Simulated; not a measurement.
# Tl2O2Ni, PBE with spin-orbit coupling: a self-consistent calculation at fixed positions

Program: an electronic-structure code (development build), plane waves with its own PAW datasets. The cell is a known structure type with other elements put in, at an estimated volume. It was generated, and needn't be a real material.

## Input

Lengths are in Å, energies in eV and positions fractional. Keys for the starting density, mixing and convergence are left out.

```yaml
crystal:
  lattice:
    - [3.18258134, 0.0, 0.0]
    - [-1.59129017, 2.75619851, 0.0]
    - [-1.59129017, 0.91873317, 8.76814223]
  atoms:
    - { symbol: Tl, position: [0.2137, 0.7863, 0.6411] }
    - { symbol: Tl, position: [0.7863, 0.2137, 0.3589] }
    - { symbol: O, position: [0.3762, 0.6238, 0.1286] }
    - { symbol: O, position: [0.6238, 0.3762, 0.8714] }
    - { symbol: Ni, position: [0.0, 0.0, 0.0], spin: 2, spin_axis: [-0.17763, 0.10255, 0.97874] }
kpoints:
  mp_grid: { grid: [7, 7, 2], shift: [0.5, 0.5, 0.0] }
magnetization:
  noncollinear: true
  spin_orbit: true
scf:
  occupations: { method: fermi_dirac }
hamiltonian:
  pseudopotentials: { kind: paw_fr }
  xc: pbe
basis:
  ecutwfc: 420
```

## Result

- Free energy: -29931.0993 eV per cell, -5986.2199 eV per atom (its zero depends on the PAW datasets)
- Energy extrapolated to zero smearing: -29931.0492 eV per cell
- Valence electrons: 56
- k-points at the start of the run: 50
- Spin: spinor wavefunctions
- Total spin moment of the cell: about (0.1, -0.1, 1.2) μB

Electrons near each atom are the smooth valence density's integral over a sphere (radii in Å: Tl 1.40, O 0.95, Ni 1.38). The spheres may overlap, only waves up to 11 Å⁻¹ are summed, and the values aren't ionic charges. The spin moments are the program's own, under a smooth weight round each atom that overlaps its neighbours', so an atom can show some of a neighbour's spin and they needn't add up to the total.

| Atom | Electrons | Spin moment (x, y, z), μB |
|---|---|---|
| Tl 1 | 11.33 | 0.00, 0.00, 0.01 |
| Tl 2 | 11.33 | 0.00, 0.00, 0.01 |
| O 3 | 5.50 | 0.01, -0.01, 0.11 |
| O 4 | 5.50 | 0.01, -0.01, 0.11 |
| Ni 5 | 17.33 | 0.12, -0.07, 1.03 |

Long-wave Fourier components of the smooth valence density, as its integral over the cell times exp(-iG·r), in electrons:

| h k l | d, Å | Re | Im |
|---|---|---|---|
| 0 0 1 | 8.768 | 10.3 | 0.00 |
| 0 0 2 | 4.384 | 11.3 | 0.00 |
| 0 0 3 | 2.923 | 18.5 | 0.00 |
| 0 1 0 | 2.741 | 9.77 | 0.00 |
| 1 0 0 | 2.741 | 9.77 | 0.00 |
| 1 -1 -1 | 2.741 | 9.77 | 0.00 |
| 0 1 1 | 2.698 | 1.97 | 0.00 |
| 1 0 -1 | 2.698 | 1.97 | 0.00 |
| 1 -1 0 | 2.698 | 1.97 | 0.00 |
| 0 1 -1 | 2.542 | 11.4 | 0.00 |
| 1 0 1 | 2.542 | 11.4 | 0.00 |
| 1 -1 -2 | 2.542 | 11.4 | 0.00 |
| 0 1 2 | 2.441 | 27.3 | 0.00 |
| 1 0 -2 | 2.441 | 27.3 | 0.00 |

This state isn't known to be the ground state.
